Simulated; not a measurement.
# Pb4Cs2F2Cl2, r2SCAN: a self-consistent calculation at fixed positions

Program: an electronic-structure code (development build), plane waves with its own PAW datasets. The cell is disordered. It was generated, and needn't be a real material.

## Input

Lengths are in Å, energies in eV and positions fractional. Keys for the starting density, mixing and convergence are left out.

```yaml
crystal:
  lattice:
    - [7.478513, -0.695969, 0.332279]
    - [-1.667628, 6.267811, -0.411311]
    - [-0.409721, 0.19004, 6.764397]
  atoms:
    - { symbol: Pb, position: [0.797126, 0.725883, 0.466393] }
    - { symbol: Pb, position: [0.211637, 0.914151, 0.72859] }
    - { symbol: Pb, position: [0.18734, 0.744032, 0.300967] }
    - { symbol: Pb, position: [0.820236, 0.397164, 0.138141] }
    - { symbol: Cs, position: [0.592519, 0.789012, 0.988176] }
    - { symbol: Cs, position: [0.960294, 0.297631, 0.640395] }
    - { symbol: F, position: [0.447928, 0.265636, 0.0546] }
    - { symbol: F, position: [0.009409, 0.0163, 0.259495] }
    - { symbol: Cl, position: [0.305642, 0.193166, 0.376025] }
    - { symbol: Cl, position: [0.416509, 0.566131, 0.536372] }
kpoints:
  mp_grid: { grid: [3, 3, 3], shift: [0.5, 0.0, 0.5] }
magnetization:
  spin_polarized: false
scf:
  occupations: { method: fermi_dirac }
  lower_state_search: "off"
hamiltonian:
  pseudopotentials: { kind: paw }
  xc: r2scan
basis:
  ecutwfc: 500
```

## Result

- Free energy: -62842.7255 eV per cell, -6284.2725 eV per atom (its zero depends on the PAW datasets)
- Energy extrapolated to zero smearing: -62842.6526 eV per cell
- Valence electrons: 102
- k-points at the start of the run: 14
- Spin: not polarised

Electrons near each atom are the smooth valence density's integral over a sphere (radii in Å: Pb 1.40, Cs 1.40, F 0.96, Cl 1.28). The spheres may overlap, only waves up to 11 Å⁻¹ are summed, and the values aren't ionic charges.

| Atom | Electrons |
|---|---|
| Pb 1 | 12.02 |
| Pb 2 | 11.90 |
| Pb 3 | 12.00 |
| Pb 4 | 11.96 |
| Cs 5 | 6.69 |
| Cs 6 | 6.71 |
| F 7 | 6.63 |
| F 8 | 6.68 |
| Cl 9 | 6.20 |
| Cl 10 | 6.26 |

Long-wave Fourier components of the smooth valence density, as its integral over the cell times exp(-iG·r), in electrons:

| h k l | d, Å | Re | Im |
|---|---|---|---|
| 1 0 0 | 7.048 | 10.1 | -6.34 |
| 0 0 1 | 6.776 | -11.2 | -17.4 |
| 0 1 0 | 6.092 | 0.76 | 11.7 |
| 1 -1 0 | 5.691 | 2.27 | -18.8 |
| 1 0 -1 | 4.953 | -15.4 | 13.2 |
| 1 0 1 | 4.819 | -5.12 | 1.43 |
| 0 1 -1 | 4.596 | 1.18 | -20.3 |
| 0 1 1 | 4.466 | -1.60 | -8.19 |
| 1 -1 1 | 4.368 | -18.4 | -1.69 |
| 1 -1 -1 | 4.348 | -4.51 | -1.29 |
| 1 1 0 | 3.975 | 8.77 | -12.6 |
| 2 -1 0 | 3.650 | -17.3 | 2.79 |
| 2 0 0 | 3.524 | -11.7 | 9.40 |
| 1 1 -1 | 3.481 | -6.49 | 0.77 |

This state isn't known to be the ground state.
